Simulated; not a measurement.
# Tb6Sb2Mn, PBE: a self-consistent calculation at fixed positions

Program: an electronic-structure code (development build), plane waves with its own PAW datasets. The cell is a known structure type with other elements put in, at an estimated volume. It was generated, and needn't be a real material.

## Input

Lengths are in Å, energies in eV and positions fractional. Keys for the starting density, mixing and convergence are left out.

```yaml
crystal:
  lattice:
    - [8.11660271, 0.0, 0.0]
    - [-4.05830185, 7.02918682, 0.0]
    - [0.0, 0.0, 4.18087813]
  atoms:
    - { symbol: Tb, position: [0.608, 0.0, 0.5], spin: 6.0 }
    - { symbol: Tb, position: [0.392, 0.392, 0.5], spin: 6.0 }
    - { symbol: Tb, position: [0.0, 0.608, 0.5], spin: 6.0 }
    - { symbol: Sb, position: [0.3333, 0.6667, 0.0] }
    - { symbol: Sb, position: [0.6667, 0.3333, 0.0] }
    - { symbol: Tb, position: [0.236, 0.0, 0.0], spin: 6.0 }
    - { symbol: Tb, position: [0.764, 0.764, 0.0], spin: 6.0 }
    - { symbol: Tb, position: [0.0, 0.236, 0.0], spin: 6.0 }
    - { symbol: Mn, position: [0.0, 0.0, 0.5], spin: 4.5 }
kpoints:
  mp_grid: { grid: [3, 3, 4], shift: [0.0, 0.0, 0.5] }
magnetization:
  spin_polarized: true
scf:
  occupations: { method: gaussian, width: 0.0623 }
hamiltonian:
  pseudopotentials: { kind: paw }
  xc: pbe
basis:
  ecutwfc: 420
```

## Result

- Free energy: -76534.7058 eV per cell, -8503.8562 eV per atom (its zero depends on the PAW datasets)
- Energy extrapolated to zero smearing: -76534.6840 eV per cell
- Valence electrons: 159
- k-points at the start of the run: 18 (the crystal's symmetry wasn't imposed)
- Spin: collinear
- Total spin moment of the cell: about 36.0 μB

Electrons near each atom are the smooth valence density's integral over a sphere (radii in Å: Tb 1.40, Sb 1.40, Mn 1.40). The spheres may overlap, only waves up to 11 Å⁻¹ are summed, and the values aren't ionic charges. The spin moments are the program's own, from other spheres that don't overlap.

| Atom | Electrons | Spin moment, μB |
|---|---|---|
| Tb 1 | 16.75 | 6.02 |
| Tb 2 | 16.75 | 6.02 |
| Tb 3 | 16.75 | 6.02 |
| Sb 4 | 13.28 | -0.02 |
| Sb 5 | 13.28 | -0.02 |
| Tb 6 | 16.87 | 6.07 |
| Tb 7 | 16.87 | 6.07 |
| Tb 8 | 16.87 | 6.07 |
| Mn 9 | 14.49 | -2.51 |

Long-wave Fourier components of the smooth valence density, as its integral over the cell times exp(-iG·r), in electrons:

| h k l | d, Å | Re | Im |
|---|---|---|---|
| 0 1 0 | 7.029 | 11.1 | 0.00 |
| 1 -1 0 | 7.029 | 11.1 | 0.00 |
| 1 0 0 | 7.029 | 11.1 | 0.00 |
| 0 0 1 | 4.181 | 10.1 | 0.00 |
| 1 -2 0 | 4.058 | 4.09 | 5.81 |
| 1 1 0 | 4.058 | 4.09 | 5.81 |
| 2 -1 0 | 4.058 | 4.09 | -5.81 |
| 0 1 1 | 3.593 | 0.89 | 0.00 |
| 0 1 -1 | 3.593 | 0.89 | 0.00 |
| 1 -1 1 | 3.593 | 0.88 | 0.00 |
| 1 -1 -1 | 3.593 | 0.88 | 0.00 |
| 1 0 1 | 3.593 | 0.89 | 0.00 |
| 1 0 -1 | 3.593 | 0.89 | 0.00 |
| 0 2 0 | 3.515 | 7.08 | 0.01 |

This state isn't known to be the ground state. An open f shell has many self-consistent states, and a run often ends in a higher one.
